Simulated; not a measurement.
# CaB6Si, a composed functional: a self-consistent calculation at fixed positions

Program: an electronic-structure code (development build), plane waves with its own PAW datasets. The cell is a crystal's, with a point defect. It was generated, and needn't be a real material.

## Input

Lengths are in Å, energies in eV and positions fractional. Keys for the starting density, mixing and convergence are left out.

```yaml
crystal:
  lattice:
    - [4.387836, 0.025447, 0.005854]
    - [0.025447, 4.335561, 0.002693]
    - [0.005854, 0.002693, 4.397795]
  atoms:
    - { symbol: Ca, position: [0.985954, 0.00929, 0.99382] }
    - { symbol: B, position: [0.488152, 0.511157, 0.221124] }
    - { symbol: B, position: [0.521263, 0.477806, 0.795049] }
    - { symbol: B, position: [0.198653, 0.511273, 0.496486] }
    - { symbol: B, position: [0.80353, 0.500227, 0.521787] }
    - { symbol: B, position: [0.501749, 0.160167, 0.515844] }
    - { symbol: B, position: [0.497962, 0.787119, 0.519648] }
    - { symbol: Si, position: [0.996175, 0.48135, 0.796878] }
kpoints:
  mp_grid: { grid: [4, 4, 4], shift: [0.5, 0.5, 0.0] }
magnetization:
  spin_polarized: false
scf:
  occupations: { method: fermi_dirac }
  lower_state_search: "off"
hamiltonian:
  pseudopotentials: { kind: paw }
  xc:
    exchange: { pbe: { weight: 1.0, kappa: 0.451, mu: 0.1729 } }
    correlation: pbesol
basis:
  ecutwfc: 420
```

## Result

- Free energy: -3343.7945 eV per cell, -417.9743 eV per atom (its zero depends on the PAW datasets)
- Energy extrapolated to zero smearing: -3343.7540 eV per cell
- Valence electrons: 32
- k-points at the start of the run: 32
- Spin: not polarised

Electrons near each atom are the smooth valence density's integral over a sphere (radii in Å: Ca 1.40, B 1.15, Si 1.40). The spheres may overlap, only waves up to 11 Å⁻¹ are summed, and the values aren't ionic charges.

| Atom | Electrons |
|---|---|
| Ca 1 | 8.84 |
| B 2 | 3.08 |
| B 3 | 3.35 |
| B 4 | 3.72 |
| B 5 | 3.90 |
| B 6 | 3.09 |
| B 7 | 3.46 |
| Si 8 | 5.42 |

Long-wave Fourier components of the smooth valence density, as its integral over the cell times exp(-iG·r), in electrons:

| h k l | d, Å | Re | Im |
|---|---|---|---|
| 0 0 1 | 4.398 | 0.53 | 3.21 |
| 1 0 0 | 4.388 | 2.61 | 0.83 |
| 0 1 0 | 4.335 | -1.78 | -0.41 |
| 1 0 1 | 3.110 | 6.90 | 1.87 |
| 1 1 0 | 3.102 | 5.30 | -0.20 |
| 1 0 -1 | 3.102 | 8.05 | -0.71 |
| 0 1 1 | 3.089 | 6.92 | -1.79 |
| 0 1 -1 | 3.086 | 6.09 | 0.28 |
| 1 -1 0 | 3.066 | 4.86 | 0.94 |
| 1 1 1 | 2.538 | 6.89 | -0.36 |
| 1 1 -1 | 2.532 | 6.21 | 0.93 |
| 1 -1 1 | 2.516 | 7.11 | -0.19 |
| 1 -1 -1 | 2.514 | 6.11 | 1.20 |
| 0 0 2 | 2.199 | 5.46 | -0.13 |

This state isn't known to be the ground state.
